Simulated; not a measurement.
# Au3Lu, r2SCAN: a self-consistent calculation at fixed positions

Program: an electronic-structure code (development build), plane waves with its own PAW datasets. The cell is a known structure type with other elements put in, at an estimated volume. It was generated, and needn't be a real material.

## Input

Lengths are in Å, energies in eV and positions fractional. Keys for the starting density, mixing and convergence are left out.

```yaml
crystal:
  lattice:
    - [4.175614, 0.0, 0.0]
    - [0.0, 4.175614, 0.0]
    - [0.0, 0.0, 4.175614]
  atoms:
    - { symbol: Au, position: [0.0, 0.5, 0.5] }
    - { symbol: Au, position: [0.5, 0.0, 0.5] }
    - { symbol: Au, position: [0.5, 0.5, 0.0] }
    - { symbol: Lu, position: [0.0, 0.0, 0.0] }
kpoints:
  mp_grid: { grid: [4, 4, 4], shift: [0.5, 0.5, 0.5] }
magnetization:
  spin_polarized: false
scf:
  occupations: { method: cold, width: 0.1335 }
  lower_state_search: "off"
hamiltonian:
  pseudopotentials: { kind: paw }
  xc: r2scan
basis:
  ecutwfc: 500
```

## Result

- Free energy: -54236.1098 eV per cell, -13559.0274 eV per atom (its zero depends on the PAW datasets)
- Energy extrapolated to zero smearing: -54236.1084 eV per cell
- Valence electrons: 82
- k-points at the start of the run: 4
- Spin: not polarised

Electrons near each atom are the smooth valence density's integral over a sphere (radii in Å: Au 1.40, Lu 1.40). The spheres may overlap, only waves up to 11 Å⁻¹ are summed, and the values aren't ionic charges.

| Atom | Electrons |
|---|---|
| Au 1 | 17.98 |
| Au 2 | 17.98 |
| Au 3 | 17.98 |
| Lu 4 | 22.92 |

Long-wave Fourier components of the smooth valence density, as its integral over the cell times exp(-iG·r), in electrons:

| h k l | d, Å | Re | Im |
|---|---|---|---|
| 0 0 1 | 4.176 | 5.36 | 0.00 |
| 0 1 0 | 4.176 | 5.36 | 0.00 |
| 1 0 0 | 4.176 | 5.36 | 0.00 |
| 0 1 1 | 2.953 | 5.42 | 0.00 |
| 0 1 -1 | 2.953 | 5.42 | 0.00 |
| 1 0 1 | 2.953 | 5.42 | 0.00 |
| 1 0 -1 | 2.953 | 5.42 | 0.00 |
| 1 1 0 | 2.953 | 5.42 | 0.00 |
| 1 -1 0 | 2.953 | 5.42 | 0.00 |
| 1 1 1 | 2.411 | 42.6 | 0.00 |
| 1 1 -1 | 2.411 | 42.6 | 0.00 |
| 1 -1 1 | 2.411 | 42.6 | 0.00 |
| 1 -1 -1 | 2.411 | 42.6 | 0.00 |
| 0 0 2 | 2.088 | 35.8 | 0.00 |

This state isn't known to be the ground state.
